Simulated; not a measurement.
# Ba2Y2Ag2Te6, PBE: a self-consistent calculation at fixed positions

Program: an electronic-structure code (development build), plane waves with its own PAW datasets. The cell is strained, with displaced atoms. It was generated, and needn't be a real material.

## Input

Lengths are in Å, energies in eV and positions fractional. Keys for the starting density, mixing and convergence are left out.

```yaml
crystal:
  lattice:
    - [4.521554, 0.011371, -0.009696]
    - [2.241913, -7.495884, 0.016021]
    - [0.02455, 0.031848, -11.40901]
  atoms:
    - { symbol: Ba, position: [0.690714, 0.469363, 0.74672] }
    - { symbol: Ba, position: [0.239389, 0.523426, 0.244275] }
    - { symbol: "Y", position: [0.98126, 0.99243, 0.988565] }
    - { symbol: "Y", position: [0.035491, 0.989731, 0.50282] }
    - { symbol: Ag, position: [0.461889, 0.063908, 0.736172] }
    - { symbol: Ag, position: [0.546664, 0.91163, 0.264502] }
    - { symbol: Te, position: [0.346673, 0.291772, 0.954264] }
    - { symbol: Te, position: [0.640808, 0.711788, 0.466852] }
    - { symbol: Te, position: [0.63384, 0.700481, 0.049683] }
    - { symbol: Te, position: [0.366421, 0.26611, 0.55206] }
    - { symbol: Te, position: [0.062176, 0.855215, 0.735942] }
    - { symbol: Te, position: [0.891747, 0.160902, 0.231023] }
kpoints:
  mp_grid: { grid: [4, 3, 2], shift: [0.0, 0.5, 0.0] }
magnetization:
  spin_polarized: false
scf:
  occupations: { method: fermi_dirac }
  lower_state_search: "off"
hamiltonian:
  pseudopotentials: { kind: paw }
  xc: pbe
basis:
  ecutwfc: 420
```

## Result

- Free energy: -76671.7230 eV per cell, -6389.3102 eV per atom (its zero depends on the PAW datasets)
- Energy extrapolated to zero smearing: -76671.7212 eV per cell
- Valence electrons: 176
- k-points at the start of the run: 14
- Spin: not polarised

Electrons near each atom are the smooth valence density's integral over a sphere (radii in Å: Ba 1.40, Y 1.40, Ag 1.40, Te 1.40). The spheres may overlap, only waves up to 11 Å⁻¹ are summed, and the values aren't ionic charges.

| Atom | Electrons |
|---|---|
| Ba 1 | 7.35 |
| Ba 2 | 7.34 |
| Y 3 | 8.72 |
| Y 4 | 8.81 |
| Ag 5 | 18.16 |
| Ag 6 | 18.02 |
| Te 7 | 14.16 |
| Te 8 | 14.20 |
| Te 9 | 14.17 |
| Te 10 | 14.26 |
| Te 11 | 14.29 |
| Te 12 | 14.18 |

Long-wave Fourier components of the smooth valence density, as its integral over the cell times exp(-iG·r), in electrons:

| h k l | d, Å | Re | Im |
|---|---|---|---|
| 0 0 1 | 11.409 | -2.90 | 2.34 |
| 0 1 0 | 7.501 | 37.6 | 1.66 |
| 0 1 -1 | 6.284 | -16.3 | -6.85 |
| 0 1 1 | 6.252 | 4.90 | 0.61 |
| 0 0 2 | 5.704 | -11.0 | -8.69 |
| 0 1 -2 | 4.553 | -22.1 | 1.87 |
| 0 1 2 | 4.529 | -26.7 | -1.16 |
| 1 0 0 | 4.335 | -27.5 | 2.11 |
| 1 1 0 | 4.323 | -19.8 | -0.47 |
| 1 0 1 | 4.060 | 23.4 | 1.14 |
| 1 1 1 | 4.046 | -12.3 | 2.02 |
| 1 0 -1 | 4.045 | -16.0 | 2.32 |
| 1 1 -1 | 4.039 | 21.1 | 1.19 |
| 0 0 3 | 3.803 | 4.85 | 3.69 |

This state isn't known to be the ground state.
